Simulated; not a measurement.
# Hg2F2, PBE: a self-consistent calculation at fixed positions

Program: an electronic-structure code (development build), plane waves with its own PAW datasets. The cell is strained, with displaced atoms. It was generated, and needn't be a real material.

## Input

Lengths are in Å, energies in eV and positions fractional. Keys for the starting density, mixing and convergence are left out.

```yaml
crystal:
  lattice:
    - [-0.044288, 3.658919, -0.043464]
    - [3.731786, -0.044288, 0.015366]
    - [1.820868, 1.872036, -5.393158]
  atoms:
    - { symbol: Hg, position: [0.093231, 0.109217, 0.786207] }
    - { symbol: Hg, position: [0.871031, 0.89416, 0.23921] }
    - { symbol: F, position: [0.313283, 0.351676, 0.364491] }
    - { symbol: F, position: [0.711868, 0.670345, 0.652517] }
kpoints:
  mp_grid: { grid: [5, 5, 4], shift: [0.5, 0.5, 0.0] }
magnetization:
  spin_polarized: false
scf:
  occupations: { method: fermi_dirac }
  lower_state_search: "off"
hamiltonian:
  pseudopotentials: { kind: paw }
  xc: pbe
basis:
  ecutwfc: 420
```

## Result

- Free energy: -29242.6368 eV per cell, -7310.6592 eV per atom (its zero depends on the PAW datasets)
- Energy extrapolated to zero smearing: -29242.6368 eV per cell
- Valence electrons: 54
- k-points at the start of the run: 51
- Spin: not polarised

Electrons near each atom are the smooth valence density's integral over a sphere (radii in Å: Hg 1.40, F 0.96). The spheres may overlap, only waves up to 11 Å⁻¹ are summed, and the values aren't ionic charges.

| Atom | Electrons |
|---|---|
| Hg 1 | 18.54 |
| Hg 2 | 18.54 |
| F 3 | 6.63 |
| F 4 | 6.64 |

Long-wave Fourier components of the smooth valence density, as its integral over the cell times exp(-iG·r), in electrons:

| h k l | d, Å | Re | Im |
|---|---|---|---|
| 0 0 1 | 5.378 | -2.93 | 0.02 |
| 0 1 0 | 3.534 | 15.6 | 0.20 |
| 0 1 1 | 3.516 | 16.7 | -1.39 |
| 1 0 1 | 3.488 | 14.5 | 1.53 |
| 1 0 0 | 3.438 | 17.4 | 2.64 |
| 0 0 2 | 2.689 | -23.7 | 3.70 |
| 1 -1 0 | 2.643 | 32.0 | 2.63 |
| 0 1 -1 | 2.595 | -0.81 | -0.91 |
| 1 0 2 | 2.591 | -1.90 | -1.29 |
| 1 1 1 | 2.581 | 31.5 | -1.53 |
| 0 1 2 | 2.575 | -2.63 | 0.40 |
| 1 0 -1 | 2.530 | -1.54 | -2.33 |
| 1 -1 1 | 2.394 | -0.28 | 0.40 |
| 1 -1 -1 | 2.351 | -4.84 | 0.20 |

This state isn't known to be the ground state.
